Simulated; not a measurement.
# In2ZnNa6, BLYP: a self-consistent calculation at fixed positions

Program: an electronic-structure code (development build), plane waves with its own PAW datasets. The cell is a known structure type with other elements put in, then strained and with its atoms displaced. It was generated, and needn't be a real material.

## Input

Lengths are in Å, energies in eV and positions fractional. Keys for the starting density, mixing and convergence are left out.

```yaml
crystal:
  lattice:
    - [-0.137801, 5.358267, -0.040103]
    - [4.911677, -2.805987, -0.010489]
    - [1.312917, 0.034656, -9.264869]
  atoms:
    - { symbol: In, position: [0.156834, 0.301249, 0.738985] }
    - { symbol: In, position: [0.845071, 0.700254, 0.256771] }
    - { symbol: Zn, position: [0.997543, 0.00023, 0.007066] }
    - { symbol: Na, position: [0.472998, 0.937369, 0.724794] }
    - { symbol: Na, position: [0.513148, 0.039995, 0.284861] }
    - { symbol: Na, position: [0.289325, 0.574164, 0.072368] }
    - { symbol: Na, position: [0.690898, 0.425488, 0.921682] }
    - { symbol: Na, position: [0.158741, 0.342874, 0.400206] }
    - { symbol: Na, position: [0.849445, 0.651799, 0.599436] }
kpoints:
  mp_grid: { grid: [4, 4, 2], shift: [0.0, 0.5, 0.5] }
magnetization:
  spin_polarized: false
scf:
  occupations: { method: gaussian, width: 0.0666 }
  lower_state_search: "off"
hamiltonian:
  pseudopotentials: { kind: paw }
  xc: blyp
basis:
  ecutwfc: 420
```

## Result

- Free energy: -23493.2611 eV per cell, -2610.3623 eV per atom (its zero depends on the PAW datasets)
- Energy extrapolated to zero smearing: -23493.2582 eV per cell
- Valence electrons: 92
- k-points at the start of the run: 16
- Spin: not polarised

Electrons near each atom are the smooth valence density's integral over a sphere (radii in Å: In 1.40, Zn 1.40, Na 1.40). The spheres may overlap, only waves up to 11 Å⁻¹ are summed, and the values aren't ionic charges.

| Atom | Electrons |
|---|---|
| In 1 | 11.51 |
| In 2 | 11.54 |
| Zn 3 | 11.19 |
| Na 4 | 8.31 |
| Na 5 | 8.31 |
| Na 6 | 8.31 |
| Na 7 | 8.31 |
| Na 8 | 8.28 |
| Na 9 | 8.29 |

Long-wave Fourier components of the smooth valence density, as its integral over the cell times exp(-iG·r), in electrons:

| h k l | d, Å | Re | Im |
|---|---|---|---|
| 0 0 1 | 9.256 | 8.26 | -0.16 |
| 0 1 0 | 4.785 | -4.16 | 0.89 |
| 1 -1 0 | 4.782 | 11.1 | 0.19 |
| 0 0 2 | 4.628 | -10.6 | -0.24 |
| 1 0 0 | 4.569 | 10.3 | -1.08 |
| 0 1 1 | 4.531 | 12.8 | -0.79 |
| 1 -1 -1 | 4.356 | 8.94 | 0.59 |
| 1 0 1 | 4.239 | 5.42 | -0.62 |
| 1 -1 1 | 4.148 | 2.23 | -0.24 |
| 0 1 -1 | 4.017 | -6.74 | 1.40 |
| 1 0 -1 | 3.968 | -2.75 | 1.04 |
| 0 1 2 | 3.602 | 8.25 | -0.80 |
| 1 -1 -2 | 3.429 | 10.4 | 0.75 |
| 1 0 2 | 3.396 | 10.6 | -2.72 |

This state isn't known to be the ground state.
